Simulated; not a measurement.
# I2Cl4Cs2, PBE: a self-consistent calculation at fixed positions

Program: an electronic-structure code (development build), plane waves with its own PAW datasets. The cell is a crystal's, with a point defect. It was generated, and needn't be a real material.

## Input

Lengths are in Å, energies in eV and positions fractional. Keys for the starting density, mixing and convergence are left out.

```yaml
crystal:
  lattice:
    - [-3.979084, 4.079328, 4.63214]
    - [4.036938, -4.0496, 4.657625]
    - [4.073798, 4.144314, -4.605205]
  atoms:
    - { symbol: I, position: [0.294421, 0.291702, 0.923797] }
    - { symbol: I, position: [0.709443, 0.667893, 0.036822] }
    - { symbol: Cl, position: [0.231887, 0.229729, 0.41194] }
    - { symbol: Cl, position: [0.181578, 0.809265, 0.015268] }
    - { symbol: Cl, position: [0.805791, 0.792508, 0.605136] }
    - { symbol: Cl, position: [0.78315, 0.200975, 0.010562] }
    - { symbol: Cs, position: [0.763328, 0.321155, 0.579377] }
    - { symbol: Cs, position: [0.256602, 0.749632, 0.50151] }
kpoints:
  mp_grid: { grid: [3, 3, 3], shift: [0.0, 0.0, 0.0] }
magnetization:
  spin_polarized: true
scf:
  occupations: { method: gaussian, width: 0.0546 }
hamiltonian:
  pseudopotentials: { kind: paw }
  xc: pbe
total_charge: -1
basis:
  ecutwfc: 420
```

## Result

- Free energy: -30688.1911 eV per cell, -3836.0239 eV per atom (its zero depends on the PAW datasets)
- Energy extrapolated to zero smearing: -30688.1876 eV per cell
- Valence electrons: 81
- k-points at the start of the run: 14
- Spin: collinear
- Total spin moment of the cell: about 1.0 μB

Electrons near each atom are the smooth valence density's integral over a sphere (radii in Å: I 1.40, Cl 1.28, Cs 1.40). The spheres may overlap, only waves up to 11 Å⁻¹ are summed, and the values aren't ionic charges. The spin moments are the program's own, from other spheres that don't overlap.

| Atom | Electrons | Spin moment, μB |
|---|---|---|
| I 1 | 14.93 | 0.10 |
| I 2 | 14.94 | 0.07 |
| Cl 3 | 6.11 | 0.26 |
| Cl 4 | 6.11 | 0.15 |
| Cl 5 | 6.13 | 0.14 |
| Cl 6 | 6.11 | 0.22 |
| Cs 7 | 6.71 | 0.00 |
| Cs 8 | 6.70 | 0.00 |

Long-wave Fourier components of the smooth valence density, as its integral over the cell times exp(-iG·r), in electrons:

| h k l | d, Å | Re | Im |
|---|---|---|---|
| 1 0 0 | 6.176 | -0.93 | 0.22 |
| 0 1 0 | 6.147 | -7.55 | -1.08 |
| 0 1 -1 | 6.138 | -11.5 | 0.03 |
| 1 0 -1 | 6.071 | -5.74 | 3.33 |
| 0 0 1 | 5.841 | 17.0 | 6.06 |
| 1 -1 0 | 5.708 | 18.6 | -7.82 |
| 1 1 -1 | 4.644 | -3.92 | 0.75 |
| 1 -1 1 | 4.111 | 15.8 | -0.88 |
| 1 -1 -1 | 4.054 | 15.2 | -4.55 |
| 1 1 0 | 3.659 | -9.85 | -2.17 |
| 1 1 -2 | 3.612 | 5.45 | 5.02 |
| 0 2 -1 | 3.611 | -0.21 | -3.71 |
| 2 0 -1 | 3.595 | -4.67 | -0.51 |
| 1 0 1 | 3.452 | -3.68 | 1.98 |

This state isn't known to be the ground state.
